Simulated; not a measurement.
# Br6TeK2, PBE: a self-consistent calculation at fixed positions

Program: an electronic-structure code (development build), plane waves with its own PAW datasets. The cell is a crystal's, with a point defect. It was generated, and needn't be a real material.

## Input

Lengths are in Å, energies in eV and positions fractional. Keys for the starting density, mixing and convergence are left out.

```yaml
crystal:
  lattice:
    - [0.004228, 5.479439, 5.47071]
    - [5.473215, 0.004193, 5.470744]
    - [5.47129, 5.477548, 0.006119]
  atoms:
    - { symbol: Br, position: [0.741746, 0.262291, 0.22074] }
    - { symbol: Br, position: [0.246379, 0.785028, 0.226225] }
    - { symbol: Br, position: [0.233753, 0.76119, 0.764443] }
    - { symbol: Br, position: [0.772712, 0.247039, 0.748159] }
    - { symbol: Br, position: [0.239479, 0.258218, 0.759788] }
    - { symbol: Te, position: [0.735322, 0.756539, 0.248865] }
    - { symbol: Br, position: [0.995581, 0.988237, 0.021418] }
    - { symbol: K, position: [0.267619, 0.243194, 0.241063] }
    - { symbol: K, position: [0.757866, 0.767623, 0.725737] }
kpoints:
  mp_grid: { grid: [3, 3, 3], shift: [0.5, 0.5, 0.5] }
magnetization:
  spin_polarized: false
scf:
  occupations: { method: fermi_dirac }
  lower_state_search: "off"
hamiltonian:
  pseudopotentials: { kind: paw }
  xc: pbe
basis:
  ecutwfc: 420
```

## Result

- Free energy: -26758.6340 eV per cell, -2973.1816 eV per atom (its zero depends on the PAW datasets)
- Energy extrapolated to zero smearing: -26758.5727 eV per cell
- Valence electrons: 76
- k-points at the start of the run: 14
- Spin: not polarised

Electrons near each atom are the smooth valence density's integral over a sphere (radii in Å: Br 1.40, Te 1.40, K 1.40). The spheres may overlap, only waves up to 11 Å⁻¹ are summed, and the values aren't ionic charges.

| Atom | Electrons |
|---|---|
| Br 1 | 5.97 |
| Br 2 | 5.99 |
| Br 3 | 5.96 |
| Br 4 | 5.96 |
| Br 5 | 6.00 |
| Te 6 | 13.96 |
| Br 7 | 5.95 |
| K 8 | 7.77 |
| K 9 | 7.77 |

Long-wave Fourier components of the smooth valence density, as the integral over the cell of the density times exp(-iG·r), in electrons:

| h k l | d, Å | Re | Im |
|---|---|---|---|
| 1 1 1 | 6.323 | 6.08 | 7.95 |
| 0 1 0 | 6.317 | 8.23 | 8.18 |
| 1 0 0 | 6.317 | 5.39 | 8.20 |
| 0 0 1 | 6.314 | 7.56 | -8.63 |
| 1 0 1 | 5.476 | 9.45 | 1.56 |
| 0 1 1 | 5.470 | 9.57 | -2.32 |
| 1 1 0 | 5.468 | -6.61 | -0.26 |
| 2 1 1 | 3.872 | 0.38 | -0.67 |
| 1 1 2 | 3.871 | 14.9 | 0.02 |
| 1 -1 0 | 3.869 | 14.8 | -0.34 |
| 1 2 1 | 3.869 | 0.15 | -1.34 |
| 0 1 -1 | 3.867 | 0.17 | 0.19 |
| 1 0 -1 | 3.865 | 0.15 | -4.44 |
| 2 1 2 | 3.303 | 0.71 | 6.49 |

This state isn't known to be the ground state.
